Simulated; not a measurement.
# Gd2S4Na2, PBE +U: a self-consistent calculation at fixed positions

Program: an electronic-structure code (development build), plane waves with its own PAW datasets. The cell is a known structure type with other elements put in, at an estimated volume. It was generated, and needn't be a real material.

## Input

Lengths are in Å, energies in eV and positions fractional. Keys for the starting density, mixing and convergence are left out.

```yaml
crystal:
  lattice:
    - [1.98759803, 1.14754067, 6.70345014]
    - [-1.98759803, 3.44262202, 0.0]
    - [5.96279409, -1.14754067, -6.70345014]
  atoms:
    - { symbol: Gd, position: [0.0, 0.0, 0.0] }
    - { symbol: Gd, position: [0.5, 0.0, 0.5] }
    - { symbol: S, position: [0.01446, 0.74277, 0.24277] }
    - { symbol: S, position: [0.51446, 0.74277, 0.74277] }
    - { symbol: S, position: [0.48554, 0.25723, 0.25723] }
    - { symbol: S, position: [0.98554, 0.25723, 0.75723] }
    - { symbol: Na, position: [0.0, 0.5, 0.5] }
    - { symbol: Na, position: [0.5, 0.5, 0.0] }
kpoints:
  mp_grid: { grid: [3, 5, 3], shift: [0.0, 0.0, 0.0] }
magnetization:
  spin_polarized: true
scf:
  occupations: { method: gaussian, width: 0.0222 }
hamiltonian:
  pseudopotentials: { kind: paw }
  xc: pbe
  hubbard:
    projectors: all-electron-ortho-atomic
    sites: [{ species: Gd, l: f, u_eff: 2.9 }]
basis:
  ecutwfc: 420
```

## Result

- Free energy: -25260.0234 eV per cell, -3157.5029 eV per atom (its zero depends on the PAW datasets)
- Energy extrapolated to zero smearing: -25260.0234 eV per cell
- Valence electrons: 78
- k-points at the start of the run: 23 (the crystal's symmetry wasn't imposed)
- Spin: collinear
- Total spin moment of the cell: about 0.0 μB

Electrons near each atom are the smooth valence density's integral over a sphere (radii in Å: Gd 1.40, S 1.32, Na 1.40). The spheres may overlap, only waves up to 11 Å⁻¹ are summed, and the values aren't ionic charges. The spin moments are the program's own, from other spheres that don't overlap.

| Atom | Electrons | Spin moment, μB |
|---|---|---|
| Gd 1 | 15.69 | -6.95 |
| Gd 2 | 15.69 | 6.95 |
| S 3 | 5.41 | 0.01 |
| S 4 | 5.41 | -0.01 |
| S 5 | 5.41 | -0.01 |
| S 6 | 5.41 | 0.01 |
| Na 7 | 8.25 | 0.00 |
| Na 8 | 8.25 | 0.00 |

Long-wave Fourier components of the smooth valence density, as its integral over the cell times exp(-iG·r), in electrons:

| h k l | d, Å | Re | Im |
|---|---|---|---|
| 1 0 -1 | 6.704 | 17.6 | 0.00 |
| 0 1 0 | 3.393 | 8.26 | 0.00 |
| 0 1 -2 | 3.393 | 8.26 | 0.00 |
| 1 0 1 | 3.393 | 8.26 | 0.00 |
| 2 0 -2 | 3.352 | 24.2 | 0.00 |
| 1 1 -1 | 3.257 | 23.6 | 0.00 |
| 0 0 2 | 3.257 | 23.6 | 0.00 |
| 1 -1 1 | 3.257 | 23.6 | 0.00 |
| 1 -1 -1 | 2.841 | 42.4 | 0.00 |
| 1 1 -3 | 2.841 | 42.4 | 0.00 |
| 2 0 0 | 2.841 | 42.4 | 0.00 |
| 2 1 -2 | 2.615 | 3.83 | 0.00 |
| 1 0 -3 | 2.615 | 3.83 | 0.00 |
| 2 -1 0 | 2.615 | 3.83 | 0.00 |

This state isn't known to be the ground state.
